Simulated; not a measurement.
# OH2, a composed functional: a self-consistent calculation at fixed positions

Program: an electronic-structure code (development build), plane waves with its own PAW datasets. The system is an isolated atom, molecule or cluster in a periodic box.

## Input

Lengths are in Å, energies in eV and positions fractional. Keys for the starting density, mixing and convergence are left out.

```yaml
crystal:
  lattice:
    - [9.728448, 0.0, 0.0]
    - [0.0, 10.269281, 0.0]
    - [0.0, 0.0, 9.733731]
  atoms:
    - { symbol: O, position: [0.528565057, 0.538259541, 0.534607768] }
    - { symbol: H, position: [0.534355055, 0.441121717, 0.517166555] }
    - { symbol: H, position: [0.465644945, 0.558878283, 0.465392232] }
kpoints:
  mp_grid: { grid: [1, 1, 1], shift: [0.0, 0.0, 0.0] }
magnetization:
  spin_polarized: false
scf:
  occupations: { method: fixed }
  lower_state_search: "off"
hamiltonian:
  pseudopotentials: { kind: paw }
  xc: { exchange: r2scan, correlation: pbe }
basis:
  ecutwfc: 500
```

## Result

- Free energy: -600.4594 eV per cell, -200.1531 eV per atom (its zero depends on the PAW datasets)
- Valence electrons: 8
- k-points at the start of the run: 1
- Spin: not polarised

Electrons near each atom are the smooth valence density's integral over a sphere (radii in Å: O 0.95, H 0.66). The spheres may overlap, only waves up to 11 Å⁻¹ are summed, and the values aren't ionic charges.

| Atom | Electrons |
|---|---|
| O 1 | 5.98 |
| H 2 | 0.95 |
| H 3 | 1.16 |

Long-wave Fourier components of the smooth valence density, as its integral over the cell times exp(-iG·r), in electrons:

| h k l | d, Å | Re | Im |
|---|---|---|---|
| 0 1 0 | 10.269 | -7.48 | 1.52 |
| 0 0 1 | 9.734 | -7.53 | 1.31 |
| 1 0 0 | 9.728 | -7.56 | 1.14 |
| 0 1 1 | 7.064 | 6.80 | -2.66 |
| 0 1 -1 | 7.064 | 7.30 | -0.20 |
| 1 1 0 | 7.062 | 6.89 | -2.51 |
| 1 -1 0 | 7.062 | 7.27 | 0.37 |
| 1 0 1 | 6.881 | 6.88 | -2.32 |
| 1 0 -1 | 6.881 | 7.37 | 0.16 |
| 1 1 1 | 5.716 | -6.04 | 3.48 |
| 1 1 -1 | 5.716 | -6.97 | 1.25 |
| 1 -1 1 | 5.716 | -6.86 | 0.89 |
| 1 -1 -1 | 5.716 | -6.84 | -1.57 |
| 0 2 0 | 5.135 | 6.11 | -2.69 |

This state isn't known to be the ground state.
